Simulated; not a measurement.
# Tm2As4Cu2, PBE: a self-consistent calculation at fixed positions

Program: an electronic-structure code (development build), plane waves with its own PAW datasets. The cell is strained, with displaced atoms. It was generated, and needn't be a real material.

## Input

Lengths are in Å, energies in eV and positions fractional. Keys for the starting density, mixing and convergence are left out.

```yaml
crystal:
  lattice:
    - [3.864123, -0.003695, -0.036256]
    - [-0.003695, 3.902471, 0.0477]
    - [-0.091985, 0.12102, 9.85442]
  atoms:
    - { symbol: Tm, position: [0.260044, 0.256972, 0.241014] }
    - { symbol: Tm, position: [0.759557, 0.728251, 0.74642] }
    - { symbol: As, position: [0.758083, 0.246447, 0.008234] }
    - { symbol: As, position: [0.27068, 0.745754, 0.997241] }
    - { symbol: As, position: [0.72474, 0.762302, 0.329655] }
    - { symbol: As, position: [0.21817, 0.26865, 0.674565] }
    - { symbol: Cu, position: [0.757475, 0.226553, 0.500703] }
    - { symbol: Cu, position: [0.24457, 0.723584, 0.503238] }
kpoints:
  mp_grid: { grid: [5, 5, 2], shift: [0.0, 0.0, 0.0] }
magnetization:
  spin_polarized: false
scf:
  occupations: { method: fermi_dirac }
  lower_state_search: "off"
hamiltonian:
  pseudopotentials: { kind: paw }
  xc: pbe
basis:
  ecutwfc: 420
```

## Result

- Free energy: -58502.7713 eV per cell, -7312.8464 eV per atom (its zero depends on the PAW datasets)
- Energy extrapolated to zero smearing: -58502.4115 eV per cell
- Valence electrons: 144
- k-points at the start of the run: 26
- Spin: not polarised

Electrons near each atom are the smooth valence density's integral over a sphere (radii in Å: Tm 1.40, As 1.40, Cu 1.40). The spheres may overlap, only waves up to 11 Å⁻¹ are summed, and the values aren't ionic charges.

| Atom | Electrons |
|---|---|
| Tm 1 | 20.96 |
| Tm 2 | 21.00 |
| As 3 | 13.98 |
| As 4 | 13.98 |
| As 5 | 14.27 |
| As 6 | 14.30 |
| Cu 7 | 18.63 |
| Cu 8 | 18.63 |

Long-wave Fourier components of the smooth valence density, as its integral over the cell times exp(-iG·r), in electrons:

| h k l | d, Å | Re | Im |
|---|---|---|---|
| 0 0 1 | 9.851 | -21.0 | 0.17 |
| 0 0 2 | 4.926 | 6.15 | -4.42 |
| 0 1 0 | 3.902 | -4.06 | -0.17 |
| 1 0 0 | 3.864 | 0.81 | 0.16 |
| 0 1 1 | 3.658 | -15.4 | -5.25 |
| 1 0 -1 | 3.620 | 11.6 | -7.29 |
| 0 1 -1 | 3.597 | 16.1 | 2.01 |
| 1 0 1 | 3.574 | -16.3 | 4.05 |
| 0 0 3 | 3.284 | 10.3 | -1.00 |
| 0 1 2 | 3.095 | -16.1 | 2.34 |
| 1 0 -2 | 3.068 | 16.9 | 3.43 |
| 0 1 -2 | 3.022 | 21.4 | -1.40 |
| 1 0 2 | 3.013 | -16.4 | -2.72 |
| 1 -1 0 | 2.748 | 1.38 | 8.69 |

This state isn't known to be the ground state.
